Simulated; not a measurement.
# Sn2Lu2Pd4, r2SCAN: a self-consistent calculation at fixed positions

Program: an electronic-structure code (development build), plane waves with its own PAW datasets. The cell is strained, with displaced atoms. It was generated, and needn't be a real material.

## Input

Lengths are in Å, energies in eV and positions fractional. Keys for the starting density, mixing and convergence are left out.

```yaml
crystal:
  lattice:
    - [-6.172198, 3.503733, 3.1559]
    - [3.188052, -0.063053, 3.422859]
    - [3.057523, 3.379105, 0.067476]
  atoms:
    - { symbol: Sn, position: [0.254976, 0.751048, 0.752914] }
    - { symbol: Sn, position: [0.752743, 0.237052, 0.240131] }
    - { symbol: Lu, position: [0.999114, 0.009121, 0.98248] }
    - { symbol: Lu, position: [0.498347, 0.496091, 0.511708] }
    - { symbol: Pd, position: [0.141958, 0.373664, 0.368223] }
    - { symbol: Pd, position: [0.606889, 0.845209, 0.851331] }
    - { symbol: Pd, position: [0.36406, 0.135257, 0.11899] }
    - { symbol: Pd, position: [0.882619, 0.634268, 0.605802] }
kpoints:
  mp_grid: { grid: [3, 5, 5], shift: [0.0, 0.5, 0.0] }
magnetization:
  spin_polarized: false
scf:
  occupations: { method: fermi_dirac }
  lower_state_search: "off"
hamiltonian:
  pseudopotentials: { kind: paw }
  xc: r2scan
basis:
  ecutwfc: 500
```

## Result

- Free energy: -69514.3202 eV per cell, -8689.2900 eV per atom (its zero depends on the PAW datasets)
- Energy extrapolated to zero smearing: -69514.2672 eV per cell
- Valence electrons: 150
- k-points at the start of the run: 38
- Spin: not polarised

Electrons near each atom are the smooth valence density's integral over a sphere (radii in Å: Sn 1.40, Lu 1.40, Pd 1.40). The spheres may overlap, only waves up to 11 Å⁻¹ are summed, and the values aren't ionic charges.

| Atom | Electrons |
|---|---|
| Sn 1 | 12.47 |
| Sn 2 | 12.37 |
| Lu 3 | 23.03 |
| Lu 4 | 23.08 |
| Pd 5 | 17.49 |
| Pd 6 | 17.50 |
| Pd 7 | 17.48 |
| Pd 8 | 17.45 |

Long-wave Fourier components of the smooth valence density, as its integral over the cell times exp(-iG·r), in electrons:

| h k l | d, Å | Re | Im |
|---|---|---|---|
| 1 0 0 | 7.489 | -1.38 | -4.08 |
| 0 1 0 | 4.086 | -1.17 | -0.06 |
| 0 0 1 | 4.035 | -1.18 | 3.73 |
| 1 -1 0 | 3.905 | 24.0 | 2.17 |
| 1 -1 -1 | 3.816 | 1.00 | -0.70 |
| 0 1 1 | 3.807 | 14.6 | -1.85 |
| 2 0 0 | 3.745 | 18.8 | 2.02 |
| 1 0 -1 | 3.695 | 19.6 | 0.54 |
| 1 0 1 | 3.425 | 4.08 | -3.93 |
| 1 1 0 | 3.336 | 4.34 | -1.31 |
| 2 -1 -1 | 3.100 | 4.32 | 3.07 |
| 1 1 1 | 3.087 | 6.29 | -1.86 |
| 2 -1 0 | 3.058 | -0.40 | -3.30 |
| 2 0 -1 | 2.878 | -0.68 | -8.50 |

This state isn't known to be the ground state.
